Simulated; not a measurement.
# LiS4, r2SCAN: a self-consistent calculation at fixed positions

Program: an electronic-structure code (development build), plane waves with its own PAW datasets. The system is an isolated atom, molecule or cluster in a periodic box.

## Input

Lengths are in Å, energies in eV and positions fractional. Keys for the starting density, mixing and convergence are left out.

```yaml
crystal:
  lattice:
    - [15.229401, 0.0, 0.0]
    - [0.0, 15.229401, 0.0]
    - [0.0, 0.0, 15.229401]
  atoms:
    - { symbol: Li, position: [0.5, 0.5, 0.5] }
    - { symbol: S, position: [0.637455919, 0.5, 0.5] }
    - { symbol: S, position: [0.5, 0.637455919, 0.5] }
    - { symbol: S, position: [0.362544081, 0.5, 0.5] }
    - { symbol: S, position: [0.5, 0.362544081, 0.5] }
kpoints:
  mp_grid: { grid: [1, 1, 1], shift: [0.0, 0.0, 0.0] }
magnetization:
  spin_polarized: true
scf:
  occupations: { method: fermi_dirac }
hamiltonian:
  pseudopotentials: { kind: paw }
  xc: r2scan
basis:
  ecutwfc: 500
```

## Result

- Free energy: -3821.3937 eV per cell, -764.2787 eV per atom (its zero depends on the PAW datasets)
- Energy extrapolated to zero smearing: -3821.3523 eV per cell
- Valence electrons: 27
- k-points at the start of the run: 1
- Spin: collinear
- Total spin moment of the cell: about 6.8 μB

Electrons near each atom are the smooth valence density's integral over a sphere (radii in Å: Li 1.40, S 1.32). The spheres may overlap, only waves up to 11 Å⁻¹ are summed, and the values aren't ionic charges. The spin moments are the program's own, from other spheres that don't overlap.

| Atom | Electrons | Spin moment, μB |
|---|---|---|
| Li 1 | 4.14 | 0.01 |
| S 2 | 4.87 | 0.88 |
| S 3 | 4.87 | 0.88 |
| S 4 | 4.87 | 0.88 |
| S 5 | 4.87 | 0.88 |

Long-wave Fourier components of the smooth valence density, as its integral over the cell times exp(-iG·r), in electrons:

| h k l | d, Å | Re | Im |
|---|---|---|---|
| 0 0 1 | 15.229 | -26.1 | 0.00 |
| 0 1 0 | 15.229 | -22.0 | 0.00 |
| 1 0 0 | 15.229 | -22.0 | 0.00 |
| 0 1 1 | 10.769 | 21.3 | 0.00 |
| 0 1 -1 | 10.769 | 21.3 | 0.00 |
| 1 0 1 | 10.769 | 21.3 | 0.00 |
| 1 0 -1 | 10.769 | 21.3 | 0.00 |
| 1 1 0 | 10.769 | 17.3 | 0.00 |
| 1 -1 0 | 10.769 | 17.3 | 0.00 |
| 1 1 1 | 8.793 | -16.8 | 0.00 |
| 1 1 -1 | 8.793 | -16.8 | 0.00 |
| 1 -1 1 | 8.793 | -16.8 | 0.00 |
| 1 -1 -1 | 8.793 | -16.8 | 0.00 |
| 0 0 2 | 7.615 | 23.7 | 0.00 |

This state isn't known to be the ground state.
